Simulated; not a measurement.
# Sr2Cu3Cl2O4, PBE: a self-consistent calculation at fixed positions

Program: an electronic-structure code (development build), plane waves with its own PAW datasets. The cell matches entry 2002173 of the Crystallography Open Database, at 1.021 times its volume per atom.

## Input

Lengths are in Å, energies in eV and positions fractional. Keys for the starting density, mixing and convergence are left out.

```yaml
crystal:
  lattice:
    - [0.0, 5.499245, 0.0]
    - [5.499245, 0.0, 0.0]
    - [2.749622, 2.749622, -6.338428]
  atoms:
    - { symbol: Sr, position: [0.362, 0.362, 0.276] }
    - { symbol: Sr, position: [0.638, 0.638, 0.724] }
    - { symbol: Cu, position: [0.5, 0.0, 0.0] }
    - { symbol: Cu, position: [0.0, 0.5, 0.0] }
    - { symbol: Cu, position: [0.0, 0.0, 0.0] }
    - { symbol: Cl, position: [0.75, 0.25, 0.5] }
    - { symbol: Cl, position: [0.25, 0.75, 0.5] }
    - { symbol: O, position: [0.25, 0.25, 0.0] }
    - { symbol: O, position: [0.25, 0.75, 0.0] }
    - { symbol: O, position: [0.75, 0.75, 0.0] }
    - { symbol: O, position: [0.75, 0.25, 0.0] }
kpoints:
  mp_grid: { grid: [4, 4, 3], shift: [0.5, 0.5, 0.5] }
magnetization:
  spin_polarized: false
scf:
  occupations: { method: fermi_dirac }
  lower_state_search: "off"
hamiltonian:
  pseudopotentials: { kind: paw }
  xc: pbe
basis:
  ecutwfc: 420
```

## Result

- Free energy: -31399.4124 eV per cell, -2854.4920 eV per atom (its zero depends on the PAW datasets)
- Energy extrapolated to zero smearing: -31399.3501 eV per cell
- Valence electrons: 115
- k-points at the start of the run: 16
- Spin: not polarised

Electrons near each atom are the smooth valence density's integral over a sphere (radii in Å: Sr 1.40, Cu 1.40, Cl 1.28, O 0.95). The spheres may overlap, only waves up to 11 Å⁻¹ are summed, and the values aren't ionic charges.

| Atom | Electrons |
|---|---|
| Sr 1 | 8.05 |
| Sr 2 | 8.05 |
| Cu 3 | 19.13 |
| Cu 4 | 19.13 |
| Cu 5 | 19.11 |
| Cl 6 | 6.23 |
| Cl 7 | 6.23 |
| O 8 | 5.68 |
| O 9 | 5.68 |
| O 10 | 5.68 |
| O 11 | 5.68 |

Long-wave Fourier components of the smooth valence density, as its integral over the cell times exp(-iG·r), in electrons:

| h k l | d, Å | Re | Im |
|---|---|---|---|
| 0 0 1 | 6.338 | 61.1 | 0.00 |
| 0 1 0 | 5.045 | 7.67 | 0.00 |
| 0 1 1 | 5.045 | 7.67 | 0.00 |
| 1 0 0 | 5.045 | 7.67 | 0.00 |
| 1 0 1 | 5.045 | 7.67 | 0.00 |
| 1 -1 0 | 3.889 | -13.5 | 0.00 |
| 1 1 1 | 3.889 | -13.5 | 0.00 |
| 0 1 -1 | 3.351 | 24.1 | 0.00 |
| 1 0 -1 | 3.351 | 24.1 | 0.00 |
| 0 1 2 | 3.351 | 24.1 | 0.00 |
| 1 0 2 | 3.351 | 24.1 | 0.00 |
| 1 -1 1 | 3.314 | -8.64 | 0.00 |
| 1 -1 -1 | 3.314 | -8.64 | 0.00 |
| 1 1 0 | 3.314 | -8.64 | 0.00 |

This state isn't known to be the ground state.
